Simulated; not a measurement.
# F6CrCs2, r2SCAN +U: a self-consistent calculation at fixed positions

Program: an electronic-structure code (development build), plane waves with its own PAW datasets. The cell matches entry 1541456 of the Crystallography Open Database, at 1.040 times its volume per atom.

## Input

Lengths are in Å, energies in eV and positions fractional. Keys for the starting density, mixing and convergence are left out.

```yaml
crystal:
  lattice:
    - [0.0, 4.570127, 4.570127]
    - [4.570127, 0.0, 4.570127]
    - [4.570127, 4.570127, 0.0]
  atoms:
    - { symbol: F, position: [0.808, 0.192, 0.192] }
    - { symbol: F, position: [0.192, 0.808, 0.192] }
    - { symbol: F, position: [0.192, 0.808, 0.808] }
    - { symbol: F, position: [0.808, 0.192, 0.808] }
    - { symbol: F, position: [0.192, 0.192, 0.808] }
    - { symbol: F, position: [0.808, 0.808, 0.192] }
    - { symbol: Cr, position: [0.0, 0.0, 0.0] }
    - { symbol: Cs, position: [0.25, 0.25, 0.25] }
    - { symbol: Cs, position: [0.75, 0.75, 0.75] }
kpoints:
  mp_grid: { grid: [4, 4, 4], shift: [0.0, 0.0, 0.0] }
magnetization:
  spin_polarized: true
scf:
  occupations: { method: fermi_dirac, width: 0.0382 }
hamiltonian:
  pseudopotentials: { kind: paw }
  xc: r2scan
  hubbard:
    projectors: all-electron-ortho-atomic
    sites: [{ species: Cr, l: d, u_eff: 3.52 }]
    double_counting: amf
basis:
  ecutwfc: 500
```

## Result

- Free energy: -19623.5452 eV per cell, -2180.3939 eV per atom (its zero depends on the PAW datasets)
- Energy extrapolated to zero smearing: -19623.5452 eV per cell
- Valence electrons: 74
- k-points at the start of the run: 36 (the crystal's symmetry wasn't imposed)
- Spin: collinear
- Total spin moment of the cell: about 2.0 μB

Electrons near each atom are the smooth valence density's integral over a sphere (radii in Å: F 0.96, Cr 1.40, Cs 1.40). The spheres may overlap, only waves up to 11 Å⁻¹ are summed, and the values aren't ionic charges. The spin moments are the program's own, from other spheres that don't overlap.

| Atom | Electrons | Spin moment, μB |
|---|---|---|
| F 1 | 6.79 | 0.04 |
| F 2 | 6.79 | 0.04 |
| F 3 | 6.79 | 0.04 |
| F 4 | 6.79 | 0.04 |
| F 5 | 6.79 | 0.04 |
| F 6 | 6.79 | 0.04 |
| Cr 7 | 16.51 | 1.41 |
| Cs 8 | 6.68 | 0.00 |
| Cs 9 | 6.68 | 0.00 |

Eigenvalues of the Hubbard occupation matrices (spin up; spin down):

- Cr 7 3d: 0.21 0.31 0.31 0.97 0.97; 0.17 0.17 0.23 0.32 0.32

Long-wave Fourier components of the smooth valence density, as its integral over the cell times exp(-iG·r), in electrons:

| h k l | d, Å | Re | Im |
|---|---|---|---|
| 1 1 1 | 5.277 | 25.7 | 0.00 |
| 0 0 1 | 5.277 | 25.7 | 0.00 |
| 0 1 0 | 5.277 | 25.7 | 0.00 |
| 1 0 0 | 5.277 | 25.7 | 0.00 |
| 0 1 1 | 4.570 | 16.5 | 0.00 |
| 1 0 1 | 4.570 | 16.5 | 0.00 |
| 1 1 0 | 4.570 | 16.5 | 0.00 |
| 1 1 2 | 3.232 | 10.8 | 0.00 |
| 1 -1 0 | 3.232 | 10.7 | 0.00 |
| 0 1 -1 | 3.232 | 10.7 | 0.00 |
| 1 0 -1 | 3.232 | 10.7 | 0.00 |
| 1 2 1 | 3.232 | 10.8 | 0.00 |
| 2 1 1 | 3.232 | 10.8 | 0.00 |
| 0 2 1 | 2.756 | 6.72 | 0.00 |

This state isn't known to be the ground state.
